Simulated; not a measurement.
# CoHf2, a composed functional: a self-consistent calculation at fixed positions

Program: an electronic-structure code (development build), plane waves with its own PAW datasets. The cell is a known structure type with other elements put in, at an estimated volume. It was generated, and needn't be a real material.

## Input

Lengths are in Å, energies in eV and positions fractional. Keys for the starting density, mixing and convergence are left out.

```yaml
crystal:
  lattice:
    - [0.0, 3.213783, 0.0]
    - [3.213783, 0.0, 0.0]
    - [1.606892, 1.606892, -5.467188]
  atoms:
    - { symbol: Co, position: [0.0, 0.0, 0.0], spin: 3.0 }
    - { symbol: Hf, position: [0.33, 0.33, 0.34] }
    - { symbol: Hf, position: [0.67, 0.67, 0.66] }
kpoints:
  mp_grid: { grid: [6, 6, 4], shift: [0, 0, 0] }
magnetization:
  spin_polarized: true
scf:
  occupations: { method: gaussian, width: 0.0506 }
hamiltonian:
  pseudopotentials: { kind: paw }
  xc:
    exchange: hjs_pbesol
    correlation: pbesol
    exx: { coeff: 0.258, omega: 0.24 }
basis:
  ecutwfc: 420
```

## Result

- Free energy: -36363.3484 eV per cell, -12121.1161 eV per atom (its zero depends on the PAW datasets)
- Energy extrapolated to zero smearing: -36363.3471 eV per cell
- Valence electrons: 69
- k-points at the start of the run: 47
- Spin: collinear
- Total spin moment of the cell: about 1.5 μB

Electrons near each atom are the smooth valence density's integral over a sphere (radii in Å: Co 1.39, Hf 1.40). The spheres may overlap, only waves up to 11 Å⁻¹ are summed, and the values aren't ionic charges. The spin moments are the program's own, from other spheres that don't overlap.

| Atom | Electrons | Spin moment, μB |
|---|---|---|
| Co 1 | 16.36 | 1.88 |
| Hf 2 | 24.07 | -0.07 |
| Hf 3 | 24.07 | -0.07 |

Long-wave Fourier components of the smooth valence density, as the integral over the cell of the density times exp(-iG·r), in electrons:

| h k l | d, Å | Re | Im |
|---|---|---|---|
| 0 0 1 | 5.467 | -8.95 | 0.00 |
| 0 1 0 | 3.083 | -4.23 | 0.00 |
| 0 1 1 | 3.083 | -4.23 | 0.00 |
| 1 0 0 | 3.083 | -4.23 | 0.00 |
| 1 0 1 | 3.083 | -4.23 | 0.00 |
| 0 0 2 | 2.734 | -1.78 | 0.00 |
| 0 1 2 | 2.410 | 40.3 | 0.00 |
| 0 1 -1 | 2.410 | 40.3 | 0.00 |
| 1 0 2 | 2.410 | 40.3 | 0.00 |
| 1 0 -1 | 2.410 | 40.3 | 0.00 |
| 1 1 1 | 2.272 | 38.3 | 0.00 |
| 1 -1 0 | 2.272 | 38.3 | 0.00 |
| 1 1 2 | 2.098 | -3.67 | 0.00 |
| 1 1 0 | 2.098 | -3.67 | 0.00 |

This state isn't known to be the ground state.
